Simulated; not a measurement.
# SrFe2As2, PBE: a self-consistent calculation at fixed positions

Program: an electronic-structure code (development build), plane waves with its own PAW datasets. The cell is strained, with displaced atoms. It was generated, and needn't be a real material.

## Input

Lengths are in Å, energies in eV and positions fractional. Keys for the starting density, mixing and convergence are left out.

```yaml
crystal:
  lattice:
    - [-2.829043, 2.832837, 0.037116]
    - [-0.124462, 2.789722, 5.979054]
    - [2.799029, 2.802493, -0.062192]
  atoms:
    - { symbol: Sr, position: [0.98543, 0.005455, 0.000688] }
    - { symbol: Fe, position: [0.737882, 0.504072, 0.253903] }
    - { symbol: Fe, position: [0.248821, 0.497966, 0.74807] }
    - { symbol: As, position: [0.637867, 0.729657, 0.650049] }
    - { symbol: As, position: [0.350033, 0.274842, 0.349911] }
kpoints:
  mp_grid: { grid: [5, 3, 5], shift: [0.5, 0.5, 0.5] }
magnetization:
  spin_polarized: false
scf:
  occupations: { method: fermi_dirac }
  lower_state_search: "off"
hamiltonian:
  pseudopotentials: { kind: paw }
  xc: pbe
basis:
  ecutwfc: 420
```

## Result

- Free energy: -22219.8522 eV per cell, -4443.9704 eV per atom (its zero depends on the PAW datasets)
- Energy extrapolated to zero smearing: -22219.7670 eV per cell
- Valence electrons: 72
- k-points at the start of the run: 38
- Spin: not polarised

Electrons near each atom are the smooth valence density's integral over a sphere (radii in Å: Sr 1.40, Fe 1.40, As 1.40). The spheres may overlap, only waves up to 11 Å⁻¹ are summed, and the values aren't ionic charges.

| Atom | Electrons |
|---|---|
| Sr 1 | 8.07 |
| Fe 2 | 15.80 |
| Fe 3 | 15.81 |
| As 4 | 14.31 |
| As 5 | 14.33 |

Long-wave Fourier components of the smooth valence density, as its integral over the cell times exp(-iG·r), in electrons:

| h k l | d, Å | Re | Im |
|---|---|---|---|
| 0 1 0 | 5.989 | -25.2 | -0.03 |
| 1 1 0 | 3.818 | -9.65 | -0.02 |
| 0 0 1 | 3.796 | -8.10 | -0.03 |
| 1 0 0 | 3.775 | -9.25 | -0.04 |
| 0 1 1 | 3.724 | -9.63 | -0.01 |
| 0 2 0 | 2.994 | 8.02 | -0.06 |
| 0 1 -1 | 2.857 | 21.5 | -0.37 |
| 1 2 0 | 2.854 | 20.2 | 0.26 |
| 1 1 1 | 2.817 | 1.35 | 0.04 |
| 1 0 -1 | 2.812 | 1.52 | 0.08 |
| 1 -1 0 | 2.800 | 21.9 | 1.45 |
| 0 2 1 | 2.767 | 17.9 | -0.70 |
| 1 1 -1 | 2.582 | 21.3 | 1.02 |
| 1 0 1 | 2.559 | 19.5 | 0.87 |

This state isn't known to be the ground state.
